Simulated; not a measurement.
# Lu2Au2Sn2, HSE06: a self-consistent calculation at fixed positions

Program: an electronic-structure code (development build), plane waves with its own PAW datasets. The cell is a known structure type with other elements put in, then strained and with its atoms displaced. It was generated, and needn't be a real material.

## Input

Lengths are in Å, energies in eV and positions fractional. Keys for the starting density, mixing and convergence are left out.

```yaml
crystal:
  lattice:
    - [2.554412, 4.3919, 0.019501]
    - [-2.447151, 4.329972, 0.035462]
    - [-0.02063, 0.041015, 6.408363]
  atoms:
    - { symbol: Lu, position: [0.966166, 0.018936, 0.978265] }
    - { symbol: Lu, position: [0.97005, 0.028757, 0.489435] }
    - { symbol: Au, position: [0.328726, 0.317732, 0.237236] }
    - { symbol: Au, position: [0.679519, 0.678872, 0.716278] }
    - { symbol: Sn, position: [0.666776, 0.666312, 0.253208] }
    - { symbol: Sn, position: [0.354178, 0.302519, 0.747946] }
kpoints:
  mp_grid: { grid: [3, 3, 2], shift: [0, 0, 0] }
magnetization:
  spin_polarized: false
scf:
  occupations: { method: fermi_dirac }
hamiltonian:
  pseudopotentials: { kind: paw }
  xc: hse06
basis:
  ecutwfc: 420
```

## Result

The hybrid ran on the mesh above. Its free energy and density were then corrected to a 4×4×3 mesh, by adding the change that a PBE run showed between the two meshes.

- Free energy: -67828.7975 eV per cell, -11304.7996 eV per atom (its zero depends on the PAW datasets)
- Valence electrons: 116
- k-points at the start of the run: 10
- Spin: not polarised

Electrons near each atom are the smooth valence density's integral over a sphere (radii in Å: Lu 1.40, Au 1.40, Sn 1.40). The spheres may overlap, only waves up to 11 Å⁻¹ are summed, and the values aren't ionic charges.

| Atom | Electrons |
|---|---|
| Lu 1 | 22.77 |
| Lu 2 | 22.80 |
| Au 3 | 17.86 |
| Au 4 | 17.90 |
| Sn 5 | 12.26 |
| Sn 6 | 12.29 |

Long-wave Fourier components of the smooth valence density, as the integral over the cell of the density times exp(-iG·r), in electrons:

| h k l | d, Å | Re | Im |
|---|---|---|---|
| 0 0 1 | 6.408 | -2.78 | 1.25 |
| 1 0 0 | 4.385 | 14.7 | 9.29 |
| 1 1 0 | 4.360 | 11.0 | 1.99 |
| 0 1 0 | 4.292 | 18.8 | -7.07 |
| 1 1 1 | 3.626 | 5.84 | 5.40 |
| 1 0 1 | 3.620 | -7.90 | -2.19 |
| 1 0 -1 | 3.618 | 9.15 | -4.18 |
| 0 1 1 | 3.586 | -6.10 | 0.42 |
| 1 1 -1 | 3.583 | -3.69 | 4.10 |
| 0 1 -1 | 3.546 | 7.95 | -5.23 |
| 0 0 2 | 3.204 | -6.21 | 0.15 |
| 1 1 2 | 2.598 | 47.7 | 10.8 |
| 1 0 2 | 2.588 | 46.9 | 14.6 |
| 1 0 -2 | 2.586 | 45.5 | -2.63 |

This state isn't known to be the ground state.
